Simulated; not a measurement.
# K4O5Cs2S2, r2SCAN: a self-consistent calculation at fixed positions

Program: an electronic-structure code (development build), plane waves with its own PAW datasets. The cell is a known structure type with other elements put in, then strained and with its atoms displaced. It was generated, and needn't be a real material.

## Input

Lengths are in Å, energies in eV and positions fractional. Keys for the starting density, mixing and convergence are left out.

```yaml
crystal:
  lattice:
    - [3.687522, 5.741705, 0.04689]
    - [3.385883, -5.554283, -0.118168]
    - [0.285351, -0.0957, -7.238489]
  atoms:
    - { symbol: K, position: [0.800987, 0.228931, 0.997404] }
    - { symbol: K, position: [0.238343, 0.783648, 0.002658] }
    - { symbol: O, position: [0.583287, 0.858088, 0.772664] }
    - { symbol: O, position: [0.140493, 0.417406, 0.236785] }
    - { symbol: O, position: [0.417415, 0.127268, 0.222817] }
    - { symbol: O, position: [0.867605, 0.577785, 0.764624] }
    - { symbol: Cs, position: [0.330498, 0.32169, 0.790988] }
    - { symbol: Cs, position: [0.66878, 0.662554, 0.174541] }
    - { symbol: S, position: [0.183144, 0.184158, 0.300205] }
    - { symbol: S, position: [0.807626, 0.805286, 0.679303] }
    - { symbol: O, position: [0.99019, 0.992531, 0.499153] }
    - { symbol: K, position: [0.242476, 0.7555, 0.50251] }
    - { symbol: K, position: [0.761047, 0.240819, 0.492394] }
kpoints:
  mp_grid: { grid: [3, 3, 3], shift: [0.5, 0.0, 0.0] }
magnetization:
  spin_polarized: false
scf:
  occupations: { method: gaussian, width: 0.0299 }
  lower_state_search: "off"
hamiltonian:
  pseudopotentials: { kind: paw }
  xc: r2scan
basis:
  ecutwfc: 500
```

## Result

- Free energy: -22196.2251 eV per cell, -1707.4019 eV per atom (its zero depends on the PAW datasets)
- Energy extrapolated to zero smearing: -22196.2251 eV per cell
- Valence electrons: 96
- k-points at the start of the run: 14
- Spin: not polarised

Electrons near each atom are the smooth valence density's integral over a sphere (radii in Å: K 1.40, O 0.95, Cs 1.40, S 1.32). The spheres may overlap, only waves up to 11 Å⁻¹ are summed, and the values aren't ionic charges.

| Atom | Electrons |
|---|---|
| K 1 | 7.88 |
| K 2 | 7.88 |
| O 3 | 5.62 |
| O 4 | 5.70 |
| O 5 | 5.60 |
| O 6 | 5.65 |
| Cs 7 | 6.69 |
| Cs 8 | 6.69 |
| S 9 | 5.86 |
| S 10 | 5.92 |
| O 11 | 5.70 |
| K 12 | 7.85 |
| K 13 | 7.85 |

Long-wave Fourier components of the smooth valence density, as its integral over the cell times exp(-iG·r), in electrons:

| h k l | d, Å | Re | Im |
|---|---|---|---|
| 0 0 1 | 7.233 | -1.65 | 0.09 |
| 1 0 0 | 6.135 | 4.25 | -0.07 |
| 0 1 0 | 5.842 | 3.95 | 0.21 |
| 1 -1 0 | 5.640 | -5.11 | 1.08 |
| 1 0 1 | 4.745 | -19.4 | -0.48 |
| 0 1 1 | 4.677 | -18.4 | -0.64 |
| 1 0 -1 | 4.615 | 4.52 | 0.02 |
| 1 -1 -1 | 4.513 | -4.63 | -0.11 |
| 0 1 -1 | 4.423 | 5.82 | 0.57 |
| 1 -1 1 | 4.386 | -4.39 | 0.78 |
| 0 0 2 | 3.616 | -1.71 | -1.65 |
| 1 1 0 | 3.529 | 0.36 | -2.19 |
| 2 -1 0 | 3.396 | -1.18 | 1.66 |
| 1 -2 0 | 3.246 | -0.40 | 0.02 |

This state isn't known to be the ground state.
